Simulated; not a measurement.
# NiNaSi3, a composed functional: a self-consistent calculation at fixed positions

Program: an electronic-structure code (development build), plane waves with its own PAW datasets. The cell is a known structure type with other elements put in, at an estimated volume. It was generated, and needn't be a real material.

## Input

Lengths are in Å, energies in eV and positions fractional. Keys for the starting density, mixing and convergence are left out.

```yaml
crystal:
  lattice:
    - [3.94209, 0.0, 0.0]
    - [0.0, 3.94209, 0.0]
    - [0.0, 0.0, 3.94209]
  atoms:
    - { symbol: Ni, position: [0.0, 0.0, 0.0] }
    - { symbol: Na, position: [0.5, 0.5, 0.5] }
    - { symbol: Si, position: [0.5, 0.0, 0.0] }
    - { symbol: Si, position: [0.0, 0.5, 0.0] }
    - { symbol: Si, position: [0.0, 0.0, 0.5] }
kpoints:
  mp_grid: { grid: [5, 5, 5], shift: [0.0, 0.0, 0.0] }
magnetization:
  spin_polarized: false
scf:
  occupations: { method: fermi_dirac, width: 0.0424 }
  lower_state_search: "off"
hamiltonian:
  pseudopotentials: { kind: paw }
  xc: { exchange: r2scan, correlation: pbesol }
basis:
  ecutwfc: 500
```

## Result

- Free energy: -9257.5273 eV per cell, -1851.5055 eV per atom (its zero depends on the PAW datasets)
- Energy extrapolated to zero smearing: -9257.5221 eV per cell
- Valence electrons: 39
- k-points at the start of the run: 10
- Spin: not polarised

Electrons near each atom are the smooth valence density's integral over a sphere (radii in Å: Ni 1.38, Na 1.40, Si 1.40). The spheres may overlap, only waves up to 11 Å⁻¹ are summed, and the values aren't ionic charges.

| Atom | Electrons |
|---|---|
| Ni 1 | 19.95 |
| Na 2 | 8.72 |
| Si 3 | 4.37 |
| Si 4 | 4.37 |
| Si 5 | 4.37 |

Long-wave Fourier components of the smooth valence density, as its integral over the cell times exp(-iG·r), in electrons:

| h k l | d, Å | Re | Im |
|---|---|---|---|
| 0 0 1 | 3.942 | 9.80 | 0.00 |
| 0 1 0 | 3.942 | 9.80 | 0.00 |
| 1 0 0 | 3.942 | 9.80 | 0.00 |
| 0 1 1 | 2.788 | 18.8 | 0.00 |
| 0 1 -1 | 2.788 | 18.8 | 0.00 |
| 1 0 1 | 2.788 | 18.8 | 0.00 |
| 1 0 -1 | 2.788 | 18.8 | 0.00 |
| 1 1 0 | 2.788 | 18.8 | 0.00 |
| 1 -1 0 | 2.788 | 18.8 | 0.00 |
| 1 1 1 | 2.276 | 5.07 | 0.00 |
| 1 1 -1 | 2.276 | 5.07 | 0.00 |
| 1 -1 1 | 2.276 | 5.07 | 0.00 |
| 1 -1 -1 | 2.276 | 5.07 | 0.00 |
| 0 0 2 | 1.971 | 15.6 | 0.00 |

This state isn't known to be the ground state.
